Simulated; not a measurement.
# Ag2K2S8, a composed functional: a self-consistent calculation at fixed positions

Program: an electronic-structure code (development build), plane waves with its own PAW datasets. The cell is a known structure type with other elements put in, then strained and with its atoms displaced. It was generated, and needn't be a real material.

## Input

Lengths are in Å, energies in eV and positions fractional. Keys for the starting density, mixing and convergence are left out.

```yaml
crystal:
  lattice:
    - [-0.011078, 6.656571, -0.052605]
    - [6.679637, -0.011078, 0.011576]
    - [3.322843, 3.374717, -6.575252]
  atoms:
    - { symbol: Ag, position: [0.489594, 0.983681, 0.99797] }
    - { symbol: Ag, position: [0.004536, 0.514267, 0.999615] }
    - { symbol: K, position: [0.267255, 0.250241, 0.485921] }
    - { symbol: K, position: [0.743331, 0.771911, 0.504641] }
    - { symbol: S, position: [0.771299, 0.280958, 0.78355] }
    - { symbol: S, position: [0.266442, 0.439993, 0.77274] }
    - { symbol: S, position: [0.447587, 0.953838, 0.768306] }
    - { symbol: S, position: [0.972701, 0.794587, 0.739641] }
    - { symbol: S, position: [0.72123, 0.539524, 0.227197] }
    - { symbol: S, position: [0.228931, 0.724128, 0.235934] }
    - { symbol: S, position: [0.047625, 0.229463, 0.222929] }
    - { symbol: S, position: [0.545711, 0.046166, 0.241572] }
kpoints:
  mp_grid: { grid: [3, 3, 3], shift: [0.0, 0.5, 0.5] }
magnetization:
  spin_polarized: false
scf:
  occupations: { method: fermi_dirac }
  lower_state_search: "off"
hamiltonian:
  pseudopotentials: { kind: paw }
  xc: { exchange: { slater: 0.59, rpbe: 0.41 }, correlation: pbe }
basis:
  ecutwfc: 420
```

## Result

- Free energy: -24962.3106 eV per cell, -2080.1926 eV per atom (its zero depends on the PAW datasets)
- Energy extrapolated to zero smearing: -24962.0682 eV per cell
- Valence electrons: 104
- k-points at the start of the run: 14
- Spin: not polarised

Electrons near each atom are the smooth valence density's integral over a sphere (radii in Å: Ag 1.40, K 1.40, S 1.32). The spheres may overlap, only waves up to 11 Å⁻¹ are summed, and the values aren't ionic charges.

| Atom | Electrons |
|---|---|
| Ag 1 | 18.96 |
| Ag 2 | 18.94 |
| K 3 | 7.93 |
| K 4 | 7.91 |
| S 5 | 5.09 |
| S 6 | 5.14 |
| S 7 | 5.30 |
| S 8 | 5.08 |
| S 9 | 5.28 |
| S 10 | 5.34 |
| S 11 | 5.18 |
| S 12 | 5.03 |

Long-wave Fourier components of the smooth valence density, as its integral over the cell times exp(-iG·r), in electrons:

| h k l | d, Å | Re | Im |
|---|---|---|---|
| 0 0 1 | 6.554 | 23.3 | -0.24 |
| 1 0 1 | 5.973 | 0.70 | -0.92 |
| 0 1 0 | 5.960 | 1.33 | 2.44 |
| 0 1 1 | 5.943 | -2.52 | 2.56 |
| 1 0 0 | 5.897 | -1.00 | -2.37 |
| 1 -1 0 | 4.723 | -27.5 | -0.29 |
| 1 1 1 | 4.707 | -26.4 | -3.06 |
| 1 -1 1 | 3.857 | -41.5 | -0.32 |
| 1 1 2 | 3.839 | -41.2 | -0.22 |
| 1 1 0 | 3.808 | -41.0 | 0.19 |
| 1 -1 -1 | 3.807 | -42.1 | 0.16 |
| 1 0 2 | 3.679 | 0.65 | -2.59 |
| 0 1 -1 | 3.662 | -0.78 | 0.84 |
| 0 1 2 | 3.651 | 3.17 | 3.05 |

This state isn't known to be the ground state.
